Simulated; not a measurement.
# La2V2Ge2O2, r2SCAN +U: a self-consistent calculation at fixed positions

Program: an electronic-structure code (development build), plane waves with its own PAW datasets. The cell is a known structure type with other elements put in, at an estimated volume. It was generated, and needn't be a real material.

## Input

Lengths are in Å, energies in eV and positions fractional. Keys for the starting density, mixing and convergence are left out.

```yaml
crystal:
  lattice:
    - [4.05996094, 0.0, 0.0]
    - [0.0, 4.05996094, 0.0]
    - [0.0, 0.0, 9.02801828]
  atoms:
    - { symbol: La, position: [0.25, 0.25, 0.1365] }
    - { symbol: La, position: [0.75, 0.75, 0.8635] }
    - { symbol: V, position: [0.75, 0.25, 0.5], spin: 2.0 }
    - { symbol: V, position: [0.25, 0.75, 0.5], spin: 2.0 }
    - { symbol: Ge, position: [0.25, 0.25, 0.6625] }
    - { symbol: Ge, position: [0.75, 0.75, 0.3375] }
    - { symbol: O, position: [0.75, 0.25, 0.0] }
    - { symbol: O, position: [0.25, 0.75, 0.0] }
kpoints:
  mp_grid: { grid: [5, 5, 2], shift: [0.5, 0.5, 0.0] }
magnetization:
  spin_polarized: true
scf:
  occupations: { method: cold, width: 0.1368 }
hamiltonian:
  pseudopotentials: { kind: paw }
  xc: r2scan
  hubbard:
    projectors: all-electron-ortho-atomic
    sites:
      - { species: V, l: d, u_eff: 3.08 }
      - { species: O, l: p, u_eff: 4.01 }
basis:
  ecutwfc: 500
```

## Result

- Free energy: -28106.9112 eV per cell, -3513.3639 eV per atom (its zero depends on the PAW datasets)
- Energy extrapolated to zero smearing: -28106.9121 eV per cell
- Valence electrons: 88
- k-points at the start of the run: 12
- Spin: collinear
- Total spin moment of the cell: about 4.0 μB

Electrons near each atom are the smooth valence density's integral over a sphere (radii in Å: La 1.40, V 1.40, Ge 1.40, O 0.95). The spheres may overlap, only waves up to 11 Å⁻¹ are summed, and the values aren't ionic charges. The spin moments are the program's own, from other spheres that don't overlap.

| Atom | Electrons | Spin moment, μB |
|---|---|---|
| La 1 | 8.20 | -0.01 |
| La 2 | 8.20 | -0.01 |
| V 3 | 12.19 | 2.12 |
| V 4 | 12.19 | 2.12 |
| Ge 5 | 13.34 | -0.23 |
| Ge 6 | 13.34 | -0.23 |
| O 7 | 5.81 | -0.01 |
| O 8 | 5.81 | -0.01 |

Long-wave Fourier components of the smooth valence density, as its integral over the cell times exp(-iG·r), in electrons:

| h k l | d, Å | Re | Im |
|---|---|---|---|
| 0 0 1 | 9.028 | -14.1 | 0.00 |
| 0 0 2 | 4.514 | 19.2 | 0.00 |
| 0 1 1 | 3.703 | 10.4 | 0.00 |
| 0 1 -1 | 3.703 | -10.4 | 0.00 |
| 1 0 1 | 3.703 | 10.4 | 0.00 |
| 1 0 -1 | 3.703 | -10.4 | 0.00 |
| 0 1 2 | 3.019 | -25.5 | 0.00 |
| 0 1 -2 | 3.019 | 25.5 | 0.00 |
| 1 0 2 | 3.019 | -25.5 | 0.00 |
| 1 0 -2 | 3.019 | 25.5 | 0.00 |
| 0 0 3 | 3.009 | 5.30 | 0.00 |
| 1 1 0 | 2.871 | -1.31 | 0.00 |
| 1 -1 0 | 2.871 | 1.31 | 0.00 |
| 1 1 1 | 2.736 | -1.61 | 0.00 |

This state isn't known to be the ground state.
